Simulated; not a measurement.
# Ni6S8, RPBE: a self-consistent calculation at fixed positions

Program: an electronic-structure code (development build), plane waves with its own PAW datasets. The cell is a slab in vacuum. It was generated, and needn't be a real material.

## Input

Lengths are in Å, energies in eV and positions fractional. Keys for the starting density, mixing and convergence are left out.

```yaml
crystal:
  lattice:
    - [6.30316, 0.0, 0.0]
    - [-2.371847, 5.859345, 0.0]
    - [0.0, 0.0, 22.16491499]
  atoms:
    - { symbol: Ni, position: [0.508958, 0.227345, 0.45841816] }
    - { symbol: Ni, position: [0.014141, 0.362085, 0.49683241] }
    - { symbol: Ni, position: [0.530686, 0.726243, 0.58162131] }
    - { symbol: Ni, position: [0.696955, 0.79398, 0.41801222] }
    - { symbol: Ni, position: [0.006796, 0.860297, 0.55496046] }
    - { symbol: Ni, position: [0.692867, 0.239946, 0.61651105] }
    - { symbol: S, position: [0.050629, 0.019181, 0.4243012] }
    - { symbol: S, position: [0.099549, 0.567576, 0.58532188] }
    - { symbol: S, position: [0.746543, 0.099343, 0.51205853] }
    - { symbol: S, position: [0.86527, 0.491832, 0.38348895] }
    - { symbol: S, position: [0.321904, 0.816364, 0.48522321] }
    - { symbol: S, position: [0.280598, 0.264411, 0.55869051] }
    - { symbol: S, position: [0.313014, 0.488654, 0.39226994] }
    - { symbol: S, position: [0.7587, 0.572279, 0.50762023] }
kpoints:
  mp_grid: { grid: [3, 3, 1], shift: [0.5, 0.5, 0.0] }
magnetization:
  spin_polarized: false
scf:
  occupations: { method: fermi_dirac }
  lower_state_search: "off"
hamiltonian:
  pseudopotentials: { kind: paw }
  xc: rpbe
efield:
  axis: 3
  dipole_correction: true
basis:
  ecutwfc: 420
```

## Result

- Free energy: -42303.7146 eV per cell, -3021.6939 eV per atom (its zero depends on the PAW datasets)
- Energy extrapolated to zero smearing: -42303.4418 eV per cell
- Valence electrons: 156
- k-points at the start of the run: 5
- Spin: not polarised

Electrons near each atom are the smooth valence density's integral over a sphere (radii in Å: Ni 1.38, S 1.32). The spheres may overlap, only waves up to 11 Å⁻¹ are summed, and the values aren't ionic charges.

| Atom | Electrons |
|---|---|
| Ni 1 | 17.33 |
| Ni 2 | 18.04 |
| Ni 3 | 17.10 |
| Ni 4 | 17.37 |
| Ni 5 | 17.58 |
| Ni 6 | 16.96 |
| S 7 | 5.14 |
| S 8 | 5.28 |
| S 9 | 5.67 |
| S 10 | 4.93 |
| S 11 | 5.07 |
| S 12 | 5.14 |
| S 13 | 4.96 |
| S 14 | 5.33 |

Long-wave Fourier components of the smooth valence density, as its integral over the cell times exp(-iG·r), in electrons:

| h k l | d, Å | Re | Im |
|---|---|---|---|
| 0 0 1 | 22.165 | -139 | 7.91 |
| 0 0 2 | 11.082 | 94.8 | -12.5 |
| 0 0 3 | 7.388 | -41.5 | 11.9 |
| 0 1 0 | 5.859 | -2.84 | -0.80 |
| 1 0 0 | 5.843 | -3.92 | 28.3 |
| 0 1 1 | 5.665 | 4.19 | 2.72 |
| 0 1 -1 | 5.665 | -0.97 | -1.31 |
| 1 0 1 | 5.650 | -1.05 | -23.6 |
| 1 0 -1 | 5.650 | 4.16 | -22.0 |
| 0 0 4 | 5.541 | -2.68 | -6.18 |
| 1 -1 0 | 5.234 | -1.55 | 4.16 |
| 0 1 2 | 5.180 | 0.23 | -3.74 |
| 0 1 -2 | 5.180 | 1.57 | 0.77 |
| 1 0 2 | 5.168 | 6.82 | 7.75 |

This state isn't known to be the ground state.
